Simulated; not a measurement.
# SbFe2Na3O6, a composed functional: a self-consistent calculation at fixed positions

Program: an electronic-structure code (development build), plane waves with its own PAW datasets. The cell is disordered. It was generated, and needn't be a real material.

## Input

Lengths are in Å, energies in eV and positions fractional. Keys for the starting density, mixing and convergence are left out.

```yaml
crystal:
  lattice:
    - [5.135879, 0.627673, -0.267233]
    - [-1.635697, 5.083592, -1.165079]
    - [-0.150976, -0.319282, 5.539918]
  atoms:
    - { symbol: Sb, position: [0.631068, 0.637969, 0.629547] }
    - { symbol: Fe, position: [0.24257, 0.814356, 0.480442] }
    - { symbol: Fe, position: [0.985139, 0.159803, 0.610389] }
    - { symbol: Na, position: [0.263121, 0.437488, 0.060679] }
    - { symbol: Na, position: [0.746451, 0.291083, 0.228799] }
    - { symbol: Na, position: [0.794319, 0.783194, 0.167992] }
    - { symbol: O, position: [0.231304, 0.528238, 0.674166] }
    - { symbol: O, position: [0.986115, 0.605304, 0.828842] }
    - { symbol: O, position: [0.686516, 0.366672, 0.837829] }
    - { symbol: O, position: [0.381619, 0.213912, 0.546332] }
    - { symbol: O, position: [0.798002, 0.006311, 0.86802] }
    - { symbol: O, position: [0.283585, 0.013622, 0.863291] }
kpoints:
  mp_grid: { grid: [4, 4, 4], shift: [0.0, 0.5, 0.0] }
magnetization:
  spin_polarized: false
scf:
  occupations: { method: fermi_dirac }
  lower_state_search: "off"
hamiltonian:
  pseudopotentials: { kind: paw }
  xc: { exchange: r2scan, correlation: pbe }
basis:
  ecutwfc: 500
```

## Result

- Free energy: -23326.7372 eV per cell, -1943.8948 eV per atom (its zero depends on the PAW datasets)
- Energy extrapolated to zero smearing: -23326.5981 eV per cell
- Valence electrons: 110
- k-points at the start of the run: 32
- Spin: not polarised

Electrons near each atom are the smooth valence density's integral over a sphere (radii in Å: Sb 1.40, Fe 1.40, Na 1.40, O 0.95). The spheres may overlap, only waves up to 11 Å⁻¹ are summed, and the values aren't ionic charges.

| Atom | Electrons |
|---|---|
| Sb 1 | 13.33 |
| Fe 2 | 15.63 |
| Fe 3 | 15.52 |
| Na 4 | 8.45 |
| Na 5 | 8.51 |
| Na 6 | 8.55 |
| O 7 | 5.65 |
| O 8 | 5.59 |
| O 9 | 5.55 |
| O 10 | 5.54 |
| O 11 | 5.64 |
| O 12 | 5.45 |

Long-wave Fourier components of the smooth valence density, as its integral over the cell times exp(-iG·r), in electrons:

| h k l | d, Å | Re | Im |
|---|---|---|---|
| 0 0 1 | 5.313 | -15.9 | 22.7 |
| 0 1 0 | 5.171 | -3.18 | 1.56 |
| 1 0 0 | 5.055 | 8.12 | -0.05 |
| 0 1 -1 | 4.361 | -9.54 | -5.00 |
| 1 -1 0 | 4.048 | 4.58 | 2.32 |
| 1 0 -1 | 3.941 | -4.04 | 8.50 |
| 1 0 1 | 3.435 | 3.81 | 15.8 |
| 1 -1 1 | 3.402 | -2.57 | 6.35 |
| 1 1 0 | 3.296 | 13.1 | -6.54 |
| 0 1 1 | 3.278 | -4.42 | -5.72 |
| 1 1 -1 | 3.210 | -25.7 | 19.4 |
| 1 -1 -1 | 3.064 | 5.53 | -5.81 |
| 0 1 -2 | 2.686 | 10.7 | -4.60 |
| 0 0 2 | 2.656 | 3.70 | -17.0 |

This state isn't known to be the ground state.
